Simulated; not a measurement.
# RhO6Pt, PBEsol +U with spin-orbit coupling: a self-consistent calculation at fixed positions

Program: an electronic-structure code (development build), plane waves with its own PAW datasets. The cell is a known structure type with other elements put in, at an estimated volume. It was generated, and needn't be a real material.

## Input

Lengths are in Å, energies in eV and positions fractional. Keys for the starting density, mixing and convergence are left out.

```yaml
crystal:
  lattice:
    - [4.698476, 0.0, 0.0]
    - [-2.349238, 4.069004, 0.0]
    - [-2.349238, 1.356335, 4.345852]
  atoms:
    - { symbol: Rh, position: [0.5, 0.5, 0.5], spin: 1, spin_axis: [-0.45857, 0.26475, 0.8483] }
    - { symbol: O, position: [0.242, 0.118, 0.751] }
    - { symbol: O, position: [0.882, 0.373, 0.751] }
    - { symbol: O, position: [0.627, 0.758, 0.751] }
    - { symbol: O, position: [0.758, 0.882, 0.249] }
    - { symbol: O, position: [0.118, 0.627, 0.249] }
    - { symbol: O, position: [0.373, 0.242, 0.249] }
    - { symbol: Pt, position: [0.0, 0.0, 0.0] }
kpoints:
  mp_grid: { grid: [5, 5, 4], shift: [0.0, 0.0, 0.5] }
magnetization:
  noncollinear: true
  spin_orbit: true
scf:
  occupations: { method: fermi_dirac, width: 0.0921 }
hamiltonian:
  pseudopotentials: { kind: paw_fr }
  xc: pbesol
  hubbard:
    projectors: all-electron-ortho-atomic
    sites: [{ species: Rh, l: d, u: 2.28, j: 0.86 }]
basis:
  ecutwfc: 420
```

## Result

- Free energy: -22107.7303 eV per cell, -2763.4663 eV per atom (its zero depends on the PAW datasets)
- Energy extrapolated to zero smearing: -22107.6584 eV per cell
- Valence electrons: 71
- k-points at the start of the run: 50
- Spin: spinor wavefunctions, with every site's spin moment under 0.01 μB

Electrons near each atom are the smooth valence density's integral over a sphere (radii in Å: Rh 1.40, O 0.95, Pt 1.40). The spheres may overlap, only waves up to 11 Å⁻¹ are summed, and the values aren't ionic charges.

| Atom | Electrons |
|---|---|
| Rh 1 | 17.79 |
| O 2 | 5.75 |
| O 3 | 5.76 |
| O 4 | 5.75 |
| O 5 | 5.75 |
| O 6 | 5.76 |
| O 7 | 5.75 |
| Pt 8 | 19.16 |

Eigenvalues of the Hubbard occupation matrices (spin and orbital together):

- Rh 1 4d: 0.52 0.52 0.52 0.52 0.78 0.78 0.84 0.84 0.87 0.87

Long-wave Fourier components of the smooth valence density, as its integral over the cell times exp(-iG·r), in electrons:

| h k l | d, Å | Re | Im |
|---|---|---|---|
| 0 0 1 | 4.346 | 0.58 | 0.00 |
| 0 1 0 | 3.884 | 1.18 | 0.00 |
| 1 0 0 | 3.884 | 1.18 | 0.00 |
| 1 -1 -1 | 3.884 | 1.18 | 0.00 |
| 0 1 1 | 3.452 | 26.8 | 0.00 |
| 1 0 -1 | 3.452 | 26.8 | 0.00 |
| 1 -1 0 | 3.452 | 26.8 | 0.00 |
| 0 1 -1 | 2.544 | 14.9 | 0.00 |
| 1 0 1 | 2.544 | 14.9 | 0.00 |
| 1 -1 -2 | 2.544 | 14.9 | 0.00 |
| 1 1 0 | 2.349 | 6.03 | 0.00 |
| 1 -2 -1 | 2.349 | 6.03 | 0.00 |
| 2 -1 -1 | 2.349 | 6.03 | 0.00 |
| 0 1 2 | 2.195 | -0.78 | 0.00 |

This state isn't known to be the ground state.
